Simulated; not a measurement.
# V2F4, PBE +U with spin-orbit coupling: a self-consistent calculation at fixed positions

Program: an electronic-structure code (development build), plane waves with its own PAW datasets. The cell is a known structure type with other elements put in, at an estimated volume. It was generated, and needn't be a real material.

## Input

Lengths are in Å, energies in eV and positions fractional. Keys for the starting density, mixing and convergence are left out.

```yaml
crystal:
  lattice:
    - [4.88116128, 0.0, 0.0]
    - [0.0, 4.88116128, 0.0]
    - [0.0, 0.0, 3.20863955]
  atoms:
    - { symbol: V, position: [0.0, 0.0, 0.0] }
    - { symbol: V, position: [0.5, 0.5, 0.5] }
    - { symbol: F, position: [0.304, 0.304, 0.0] }
    - { symbol: F, position: [0.696, 0.696, 0.0] }
    - { symbol: F, position: [0.804, 0.196, 0.5] }
    - { symbol: F, position: [0.196, 0.804, 0.5] }
kpoints:
  mp_grid: { grid: [4, 4, 6], shift: [0.0, 0.0, 0.5] }
magnetization:
  noncollinear: true
  spin_orbit: true
scf:
  occupations: { method: fermi_dirac, width: 0.0164 }
hamiltonian:
  pseudopotentials: { kind: paw_fr }
  xc: pbe
  hubbard:
    projectors: all-electron-ortho-atomic
    sites: [{ species: V, l: d, u_eff: 6.99 }]
basis:
  ecutwfc: 420
```

## Result

- Free energy: -9051.4860 eV per cell, -1508.5810 eV per atom (its zero depends on the PAW datasets)
- Energy extrapolated to zero smearing: -9051.4830 eV per cell
- Valence electrons: 54
- k-points at the start of the run: 48 (the crystal's symmetry wasn't imposed)
- Spin: spinor wavefunctions, with every site's spin moment under 0.01 μB

Electrons near each atom are the smooth valence density's integral over a sphere (radii in Å: V 1.40, F 0.96). The spheres may overlap, only waves up to 11 Å⁻¹ are summed, and the values aren't ionic charges.

| Atom | Electrons |
|---|---|
| V 1 | 12.14 |
| V 2 | 12.11 |
| F 3 | 6.76 |
| F 4 | 6.76 |
| F 5 | 6.76 |
| F 6 | 6.76 |

Eigenvalues of the Hubbard occupation matrices (spin and orbital together):

- V 1 3d: 0.03 0.03 0.08 0.08 0.08 0.08 0.55 0.55 1.00 1.00
- V 2 3d: 0.03 0.03 0.08 0.08 0.09 0.09 0.52 0.52 1.00 1.00

Long-wave Fourier components of the smooth valence density, as its integral over the cell times exp(-iG·r), in electrons:

| h k l | d, Å | Re | Im |
|---|---|---|---|
| 0 1 0 | 4.881 | 0.02 | 0.00 |
| 1 0 0 | 4.881 | 0.02 | 0.00 |
| 1 1 0 | 3.451 | 20.7 | 0.00 |
| 1 -1 0 | 3.451 | 20.7 | 0.00 |
| 0 1 1 | 2.681 | 8.53 | 0.00 |
| 0 1 -1 | 2.681 | 8.53 | 0.00 |
| 1 0 1 | 2.681 | 8.53 | 0.00 |
| 1 0 -1 | 2.681 | 8.53 | 0.00 |
| 0 2 0 | 2.441 | -0.66 | 0.00 |
| 2 0 0 | 2.441 | -0.66 | 0.00 |
| 1 1 1 | 2.350 | -16.6 | 0.00 |
| 1 1 -1 | 2.350 | -16.6 | 0.00 |
| 1 -1 1 | 2.350 | 16.6 | 0.00 |
| 1 -1 -1 | 2.350 | 16.6 | 0.00 |

A later search on this cell and these settings reached a state 1239 meV per atom lower, so the state above isn't the ground state.
